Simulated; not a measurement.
# Ir8Ge8Ce4, PBE: a self-consistent calculation at fixed positions

Program: an electronic-structure code (development build), plane waves with its own PAW datasets. The cell is a slab in vacuum. It was generated, and needn't be a real material.

## Input

Lengths are in Å, energies in eV and positions fractional. Keys for the starting density, mixing and convergence are left out.

```yaml
crystal:
  lattice:
    - [5.987173, 0.0, 0.0]
    - [-2.956057, 10.449252, 0.0]
    - [0.0, 0.0, 13.005996]
  atoms:
    - { symbol: Ir, position: [0.895134, 0.012467, 0.026838] }
    - { symbol: Ir, position: [0.445302, 0.098934, 0.259404] }
    - { symbol: Ir, position: [0.419035, 0.005155, 0.059056] }
    - { symbol: Ir, position: [0.971891, 0.109335, 0.275493] }
    - { symbol: Ge, position: [0.737496, 0.190548, 0.120676] }
    - { symbol: Ge, position: [0.262293, 0.251118, 0.338029] }
    - { symbol: Ge, position: [0.106244, 0.912706, 0.175074] }
    - { symbol: Ge, position: [0.625479, 0.00106, 0.405788] }
    - { symbol: Ce, position: [0.595562, 0.823677, 0.214019] }
    - { symbol: Ce, position: [0.073456, 0.862327, 0.430116] }
    - { symbol: Ce, position: [0.325274, 0.276047, 0.09421] }
    - { symbol: Ce, position: [0.844022, 0.370813, 0.307307] }
    - { symbol: Ge, position: [0.660543, 0.556105, 0.163839] }
    - { symbol: Ge, position: [0.241265, 0.643984, 0.36246] }
    - { symbol: Ge, position: [0.151799, 0.531426, 0.146527] }
    - { symbol: Ge, position: [0.716478, 0.638278, 0.379287] }
    - { symbol: Ir, position: [0.856554, 0.388911, 0.083964] }
    - { symbol: Ir, position: [0.405214, 0.486891, 0.284248] }
    - { symbol: Ir, position: [0.476685, 0.634603, 0.013774] }
    - { symbol: Ir, position: [0.000162, 0.702936, 0.238849] }
kpoints:
  mp_grid: { grid: [3, 2, 1], shift: [0.5, 0.5, 0.0] }
magnetization:
  spin_polarized: false
scf:
  occupations: { method: fermi_dirac }
  lower_state_search: "off"
hamiltonian:
  pseudopotentials: { kind: paw }
  xc: pbe
basis:
  ecutwfc: 420
```

## Result

- Free energy: -156141.2093 eV per cell, -7807.0605 eV per atom (its zero depends on the PAW datasets)
- Energy extrapolated to zero smearing: -156140.6534 eV per cell
- Valence electrons: 296
- k-points at the start of the run: 3
- Spin: not polarised

Electrons near each atom are the smooth valence density's integral over a sphere (radii in Å: Ir 1.40, Ge 1.40, Ce 1.40). The spheres may overlap, only waves up to 11 Å⁻¹ are summed, and the values aren't ionic charges.

| Atom | Electrons |
|---|---|
| Ir 1 | 15.63 |
| Ir 2 | 16.03 |
| Ir 3 | 15.85 |
| Ir 4 | 16.06 |
| Ge 5 | 13.74 |
| Ge 6 | 13.54 |
| Ge 7 | 13.32 |
| Ge 8 | 12.80 |
| Ce 9 | 9.33 |
| Ce 10 | 9.31 |
| Ce 11 | 9.30 |
| Ce 12 | 9.35 |
| Ge 13 | 13.66 |
| Ge 14 | 13.22 |
| Ge 15 | 13.58 |
| Ge 16 | 13.13 |
| Ir 17 | 16.45 |
| Ir 18 | 16.41 |
| Ir 19 | 15.67 |
| Ir 20 | 16.36 |

Long-wave Fourier components of the smooth valence density, as the integral over the cell of the density times exp(-iG·r), in electrons:

| h k l | d, Å | Re | Im |
|---|---|---|---|
| 0 0 1 | 13.006 | 48.3 | -200 |
| 0 1 0 | 10.449 | 3.56 | 2.91 |
| 0 1 1 | 8.146 | -2.01 | -8.61 |
| 0 1 -1 | 8.146 | 3.65 | -21.1 |
| 0 0 2 | 6.503 | -34.9 | -17.4 |
| 1 0 0 | 5.761 | -4.36 | 2.56 |
| 1 -1 0 | 5.750 | 2.22 | 2.14 |
| 0 1 2 | 5.521 | 2.05 | 6.68 |
| 0 1 -2 | 5.521 | 30.9 | 4.24 |
| 1 0 1 | 5.267 | -8.53 | 6.67 |
| 1 0 -1 | 5.267 | 0.21 | 13.7 |
| 1 -1 1 | 5.259 | -18.0 | 6.37 |
| 1 -1 -1 | 5.259 | 0.66 | 8.61 |
| 0 2 0 | 5.225 | 35.7 | -43.9 |

This state isn't known to be the ground state. Spin polarisation was switched off, and a magnetic state may lie much lower.
